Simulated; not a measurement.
# Y2Pd4Sn2, r2SCAN: a self-consistent calculation at fixed positions

Program: an electronic-structure code (development build), plane waves with its own PAW datasets. The cell is strained, with displaced atoms. It was generated, and needn't be a real material.

## Input

Lengths are in Å, energies in eV and positions fractional. Keys for the starting density, mixing and convergence are left out.

```yaml
crystal:
  lattice:
    - [-3.394308, 6.763182, 3.279011]
    - [3.392971, -0.060185, 3.398044]
    - [3.405806, 3.42385, -0.07302]
  atoms:
    - { symbol: "Y", position: [0.235886, 0.690311, 0.486771] }
    - { symbol: "Y", position: [0.745098, 0.242003, 0.484416] }
    - { symbol: Pd, position: [0.125691, 0.456021, 0.201802] }
    - { symbol: Pd, position: [0.605726, 0.887035, 0.268241] }
    - { symbol: Pd, position: [0.348352, 0.07848, 0.80973] }
    - { symbol: Pd, position: [0.883285, 0.561617, 0.752526] }
    - { symbol: Sn, position: [0.004398, 0.018259, 0.981081] }
    - { symbol: Sn, position: [0.460755, 0.549755, 0.007435] }
kpoints:
  mp_grid: { grid: [3, 4, 5], shift: [0.5, 0.0, 0.5] }
magnetization:
  spin_polarized: false
scf:
  occupations: { method: fermi_dirac }
  lower_state_search: "off"
hamiltonian:
  pseudopotentials: { kind: paw }
  xc: r2scan
basis:
  ecutwfc: 500
```

## Result

- Free energy: -47745.0689 eV per cell, -5968.1336 eV per atom (its zero depends on the PAW datasets)
- Energy extrapolated to zero smearing: -47745.0096 eV per cell
- Valence electrons: 122
- k-points at the start of the run: 31
- Spin: not polarised

Electrons near each atom are the smooth valence density's integral over a sphere (radii in Å: Y 1.40, Pd 1.40, Sn 1.40). The spheres may overlap, only waves up to 11 Å⁻¹ are summed, and the values aren't ionic charges.

| Atom | Electrons |
|---|---|
| Y 1 | 9.16 |
| Y 2 | 8.85 |
| Pd 3 | 17.54 |
| Pd 4 | 17.29 |
| Pd 5 | 17.48 |
| Pd 6 | 17.37 |
| Sn 7 | 12.35 |
| Sn 8 | 12.39 |

Long-wave Fourier components of the smooth valence density, as the integral over the cell of the density times exp(-iG·r), in electrons:

| h k l | d, Å | Re | Im |
|---|---|---|---|
| 1 0 0 | 7.767 | 2.27 | -7.46 |
| 1 0 1 | 4.166 | 1.61 | -4.72 |
| 0 1 0 | 4.143 | -5.40 | 5.61 |
| 0 1 1 | 4.088 | 8.24 | 0.43 |
| 0 0 1 | 3.995 | 14.2 | -0.80 |
| 1 -1 0 | 3.975 | -12.4 | 7.77 |
| 2 0 0 | 3.884 | 5.27 | 2.08 |
| 1 1 1 | 3.883 | 16.8 | -5.63 |
| 2 0 1 | 3.416 | -21.7 | 3.75 |
| 1 1 0 | 3.403 | -18.2 | -3.04 |
| 1 -1 -1 | 3.400 | -20.8 | -2.32 |
| 1 0 -1 | 3.149 | 0.79 | -14.4 |
| 2 -1 0 | 3.139 | -3.89 | -8.30 |
| 2 1 1 | 3.072 | 0.16 | -4.60 |

This state isn't known to be the ground state.
